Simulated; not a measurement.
# Ta2Cu2N4, PBE with spin-orbit coupling: a self-consistent calculation at fixed positions

Program: an electronic-structure code (development build), plane waves with its own PAW datasets. The cell matches entry 4030363 of the Crystallography Open Database, at 1.028 times its volume per atom.

## Input

Lengths are in Å, energies in eV and positions fractional. Keys for the starting density, mixing and convergence are left out.

```yaml
crystal:
  lattice:
    - [0.0, 1.82725742, 11.73242208]
    - [3.16488599, 0.0, 0.0]
    - [0.0, -1.82724733, 5.86621104]
  atoms:
    - { symbol: Ta, position: [0.0, 0.5, 0.5] }
    - { symbol: Ta, position: [0.5, 0.0, 0.5] }
    - { symbol: Cu, position: [0.0, 0.0, 0.0], spin: 1, spin_axis: [0.0, -0.29739, 0.95475] }
    - { symbol: Cu, position: [0.5, 0.5, 0.0], spin: 1, spin_axis: [0.0, -0.29739, 0.95475] }
    - { symbol: "N", position: [0.119, 0.0, 0.119] }
    - { symbol: "N", position: [0.619, 0.5, 0.119] }
    - { symbol: "N", position: [0.381, 0.5, 0.881] }
    - { symbol: "N", position: [0.881, 0.0, 0.881] }
kpoints:
  mp_grid: { grid: [4, 6, 7], shift: [0.5, 0.5, 0.5] }
magnetization:
  noncollinear: true
  spin_orbit: true
scf:
  occupations: { method: fermi_dirac }
hamiltonian:
  pseudopotentials: { kind: paw_fr }
  xc: pbe
basis:
  ecutwfc: 420
```

## Result

- Free energy: -34698.2081 eV per cell, -4337.2760 eV per atom (its zero depends on the PAW datasets)
- Energy extrapolated to zero smearing: -34698.2077 eV per cell
- Valence electrons: 84
- k-points at the start of the run: 42
- Spin: spinor wavefunctions, with every site's spin moment under 0.01 μB

Electrons near each atom are the smooth valence density's integral over a sphere (radii in Å: Ta 1.40, Cu 1.40, N 1.02). The spheres may overlap, only waves up to 11 Å⁻¹ are summed, and the values aren't ionic charges.

| Atom | Electrons |
|---|---|
| Ta 1 | 12.05 |
| Ta 2 | 12.05 |
| Cu 3 | 18.37 |
| Cu 4 | 18.37 |
| N 5 | 5.17 |
| N 6 | 5.17 |
| N 7 | 5.17 |
| N 8 | 5.17 |

Long-wave Fourier components of the smooth valence density, as its integral over the cell times exp(-iG·r), in electrons:

| h k l | d, Å | Re | Im |
|---|---|---|---|
| 2 0 1 | 5.866 | 2.62 | 0.00 |
| 4 0 2 | 2.933 | 38.5 | 0.00 |
| 0 0 1 | 2.708 | 25.7 | 0.00 |
| 1 1 0 | 2.708 | 25.6 | 0.00 |
| 1 -1 0 | 2.708 | 25.6 | 0.00 |
| 2 0 0 | 2.617 | 38.9 | 0.00 |
| 1 1 1 | 2.617 | 38.9 | 0.00 |
| 1 -1 1 | 2.617 | 38.9 | 0.00 |
| 2 0 2 | 2.326 | 24.0 | 0.00 |
| 3 1 1 | 2.326 | 24.0 | 0.00 |
| 3 -1 1 | 2.326 | 24.0 | 0.00 |
| 4 0 1 | 2.163 | 8.04 | 0.00 |
| 3 1 2 | 2.163 | 8.04 | 0.00 |
| 3 -1 2 | 2.163 | 8.04 | 0.00 |

This state isn't known to be the ground state.
